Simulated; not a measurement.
# Si7C8, PBE: a self-consistent calculation at fixed positions

Program: an electronic-structure code (development build), plane waves with its own PAW datasets. The cell is a crystal's, with a point defect. It was generated, and needn't be a real material.

## Input

Lengths are in Å, energies in eV and positions fractional. Keys for the starting density, mixing and convergence are left out.

```yaml
crystal:
  lattice:
    - [0.0, 4.34411642, 4.34411642]
    - [4.34411642, 0.0, 4.34411642]
    - [4.34411642, 4.34411642, 0.0]
  atoms:
    - { symbol: Si, position: [0.0, 0.0, 0.5] }
    - { symbol: Si, position: [0.0, 0.5, 0.0] }
    - { symbol: Si, position: [0.0, 0.5, 0.5] }
    - { symbol: Si, position: [0.5, 0.0, 0.0] }
    - { symbol: Si, position: [0.5, 0.0, 0.5] }
    - { symbol: Si, position: [0.5, 0.5, 0.0] }
    - { symbol: Si, position: [0.5, 0.5, 0.5] }
    - { symbol: C, position: [0.124520478, 0.124520478, 0.124520478], spin: 0.5 }
    - { symbol: C, position: [0.124520478, 0.124520478, 0.626438566], spin: 0.5 }
    - { symbol: C, position: [0.124520478, 0.626438566, 0.124520478], spin: 0.5 }
    - { symbol: C, position: [0.125, 0.625, 0.625] }
    - { symbol: C, position: [0.626438566, 0.124520478, 0.124520478], spin: 0.5 }
    - { symbol: C, position: [0.625, 0.125, 0.625] }
    - { symbol: C, position: [0.625, 0.625, 0.125] }
    - { symbol: C, position: [0.625, 0.625, 0.625] }
kpoints:
  mp_grid: { grid: [4, 4, 4], shift: [0.0, 0.0, 0.0] }
magnetization:
  spin_polarized: true
scf:
  occupations: { method: fermi_dirac, width: 0.0576 }
hamiltonian:
  pseudopotentials: { kind: paw }
  xc: pbe
basis:
  ecutwfc: 420
```

## Result

- Free energy: -6454.1009 eV per cell, -430.2734 eV per atom (its zero depends on the PAW datasets)
- Energy extrapolated to zero smearing: -6454.0890 eV per cell
- Valence electrons: 60
- k-points at the start of the run: 8
- Spin: collinear, with every site's spin moment under 0.01 μB

Electrons near each atom are the smooth valence density's integral over a sphere (radii in Å: Si 1.40, C 1.06). The spheres may overlap, only waves up to 11 Å⁻¹ are summed, and the values aren't ionic charges.

| Atom | Electrons |
|---|---|
| Si 1 | 4.54 |
| Si 2 | 4.54 |
| Si 3 | 4.54 |
| Si 4 | 4.54 |
| Si 5 | 4.54 |
| Si 6 | 4.54 |
| Si 7 | 4.57 |
| C 8 | 3.89 |
| C 9 | 3.89 |
| C 10 | 3.89 |
| C 11 | 4.27 |
| C 12 | 3.89 |
| C 13 | 4.27 |
| C 14 | 4.27 |
| C 15 | 4.27 |

Long-wave Fourier components of the smooth valence density, as its integral over the cell times exp(-iG·r), in electrons:

| h k l | d, Å | Re | Im |
|---|---|---|---|
| 0 0 1 | 5.016 | -2.49 | 0.13 |
| 0 1 0 | 5.016 | -2.49 | 0.13 |
| 1 0 0 | 5.016 | -2.49 | 0.13 |
| 1 1 1 | 5.016 | -2.49 | -0.13 |
| 0 1 1 | 4.344 | -2.02 | 0.00 |
| 1 0 1 | 4.344 | -2.02 | 0.00 |
| 1 1 0 | 4.344 | -2.02 | 0.00 |
| 0 1 -1 | 3.072 | -1.15 | 0.00 |
| 1 0 -1 | 3.072 | -1.15 | 0.00 |
| 1 1 2 | 3.072 | -1.15 | 0.00 |
| 1 2 1 | 3.072 | -1.15 | 0.00 |
| 1 -1 0 | 3.072 | -1.15 | 0.00 |
| 2 1 1 | 3.072 | -1.15 | 0.00 |
| 1 2 2 | 2.620 | -0.54 | -0.15 |

This state isn't known to be the ground state.
